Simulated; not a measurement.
# GdPd2Ga2, PBE: a self-consistent calculation at fixed positions

Program: an electronic-structure code (development build), plane waves with its own PAW datasets. The cell is a known structure type with other elements put in, then strained and with its atoms displaced. It was generated, and needn't be a real material.

## Input

Lengths are in Å, energies in eV and positions fractional. Keys for the starting density, mixing and convergence are left out.

```yaml
crystal:
  lattice:
    - [0.102503, 4.270357, -0.033523]
    - [4.090766, 0.102503, 0.060159]
    - [2.022352, 2.227823, -5.056487]
  atoms:
    - { symbol: Gd, position: [0.950656, 0.97726, 0.033391] }
    - { symbol: Pd, position: [0.769251, 0.251209, 0.502342] }
    - { symbol: Pd, position: [0.284273, 0.739443, 0.496265] }
    - { symbol: Ga, position: [0.374161, 0.352167, 0.236077] }
    - { symbol: Ga, position: [0.589828, 0.616662, 0.75711] }
kpoints:
  mp_grid: { grid: [5, 5, 4], shift: [0.5, 0.5, 0.0] }
magnetization:
  spin_polarized: false
scf:
  occupations: { method: fermi_dirac }
  lower_state_search: "off"
hamiltonian:
  pseudopotentials: { kind: paw }
  xc: pbe
basis:
  ecutwfc: 420
```

## Result

- Free energy: -30840.0980 eV per cell, -6168.0196 eV per atom (its zero depends on the PAW datasets)
- Energy extrapolated to zero smearing: -30839.6438 eV per cell
- Valence electrons: 80
- k-points at the start of the run: 51
- Spin: not polarised

Electrons near each atom are the smooth valence density's integral over a sphere (radii in Å: Gd 1.40, Pd 1.40, Ga 1.40). The spheres may overlap, only waves up to 11 Å⁻¹ are summed, and the values aren't ionic charges.

| Atom | Electrons |
|---|---|
| Gd 1 | 15.85 |
| Pd 2 | 17.51 |
| Pd 3 | 17.53 |
| Ga 4 | 12.51 |
| Ga 5 | 12.53 |

Long-wave Fourier components of the smooth valence density, as its integral over the cell times exp(-iG·r), in electrons:

| h k l | d, Å | Re | Im |
|---|---|---|---|
| 0 0 1 | 5.068 | -15.0 | -3.13 |
| 1 0 1 | 3.956 | -0.38 | -0.71 |
| 1 0 0 | 3.908 | -5.16 | 2.30 |
| 0 1 0 | 3.829 | -2.29 | 0.40 |
| 0 1 1 | 3.751 | -1.84 | -2.67 |
| 1 1 1 | 3.026 | 4.80 | 9.95 |
| 1 -1 0 | 2.881 | 5.51 | 6.37 |
| 1 0 2 | 2.671 | 20.8 | 0.83 |
| 0 1 -1 | 2.643 | 20.8 | 4.13 |
| 1 0 -1 | 2.627 | 19.0 | 5.28 |
| 1 1 0 | 2.610 | 29.6 | 1.37 |
| 1 1 2 | 2.587 | 30.4 | -2.07 |
| 0 1 2 | 2.566 | 16.5 | -1.22 |
| 1 -1 1 | 2.540 | 27.1 | -4.27 |

This state isn't known to be the ground state.
